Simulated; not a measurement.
# P2Mg3N6, r2SCAN: a self-consistent calculation at fixed positions

Program: an electronic-structure code (development build), plane waves with its own PAW datasets. The cell is a crystal's, with a point defect. It was generated, and needn't be a real material.

## Input

Lengths are in Å, energies in eV and positions fractional. Keys for the starting density, mixing and convergence are left out.

```yaml
crystal:
  lattice:
    - [4.813333, 2.79885, 0.017228]
    - [4.790174, -2.758742, 0.038929]
    - [-0.027293, 0.018266, -4.643802]
  atoms:
    - { symbol: P, position: [0.390892, 0.618961, 0.001231] }
    - { symbol: P, position: [0.639582, 0.365962, 0.523827] }
    - { symbol: Mg, position: [0.022295, 0.304986, 0.068275] }
    - { symbol: Mg, position: [0.027446, 0.632594, 0.575677] }
    - { symbol: Mg, position: [0.340329, 0.990604, 0.569658] }
    - { symbol: "N", position: [0.309516, 0.709537, 0.602122] }
    - { symbol: "N", position: [0.685448, 0.290716, 0.154226] }
    - { symbol: "N", position: [0.93153, 0.402787, 0.584794] }
    - { symbol: "N", position: [0.092699, 0.592016, 0.087189] }
    - { symbol: "N", position: [0.615949, 0.087186, 0.572448] }
    - { symbol: "N", position: [0.360561, 0.891249, 0.047588] }
kpoints:
  mp_grid: { grid: [4, 4, 4], shift: [0.0, 0.0, 0.5] }
magnetization:
  spin_polarized: false
scf:
  occupations: { method: fermi_dirac }
  lower_state_search: "off"
hamiltonian:
  pseudopotentials: { kind: paw }
  xc: r2scan
basis:
  ecutwfc: 500
```

## Result

- Free energy: -9604.1766 eV per cell, -873.1070 eV per atom (its zero depends on the PAW datasets)
- Energy extrapolated to zero smearing: -9604.0897 eV per cell
- Valence electrons: 70
- k-points at the start of the run: 32
- Spin: not polarised

Electrons near each atom are the smooth valence density's integral over a sphere (radii in Å: P 1.39, Mg 1.40, N 1.02). The spheres may overlap, only waves up to 11 Å⁻¹ are summed, and the values aren't ionic charges.

| Atom | Electrons |
|---|---|
| P 1 | 6.98 |
| P 2 | 6.58 |
| Mg 3 | 9.94 |
| Mg 4 | 10.71 |
| Mg 5 | 10.48 |
| N 6 | 5.20 |
| N 7 | 4.96 |
| N 8 | 5.17 |
| N 9 | 4.94 |
| N 10 | 5.00 |
| N 11 | 5.30 |

Long-wave Fourier components of the smooth valence density, as its integral over the cell times exp(-iG·r), in electrons:

| h k l | d, Å | Re | Im |
|---|---|---|---|
| 1 0 0 | 4.828 | 5.99 | -10.4 |
| 1 1 0 | 4.801 | -3.09 | -7.74 |
| 0 1 0 | 4.793 | -6.72 | -0.87 |
| 0 0 1 | 4.644 | -8.03 | 3.88 |
| 1 1 -1 | 3.358 | 5.37 | -3.01 |
| 0 1 -1 | 3.356 | 2.34 | -8.65 |
| 1 0 1 | 3.348 | 7.36 | -1.84 |
| 1 0 -1 | 3.345 | 0.03 | 1.34 |
| 1 1 1 | 3.318 | 2.72 | -9.17 |
| 0 1 1 | 3.314 | -11.2 | -3.62 |
| 2 1 0 | 2.784 | -18.7 | 6.01 |
| 1 -1 0 | 2.779 | -29.3 | -2.44 |
| 1 2 0 | 2.764 | -9.78 | -6.94 |
| 2 0 0 | 2.414 | 8.31 | 1.60 |

This state isn't known to be the ground state.
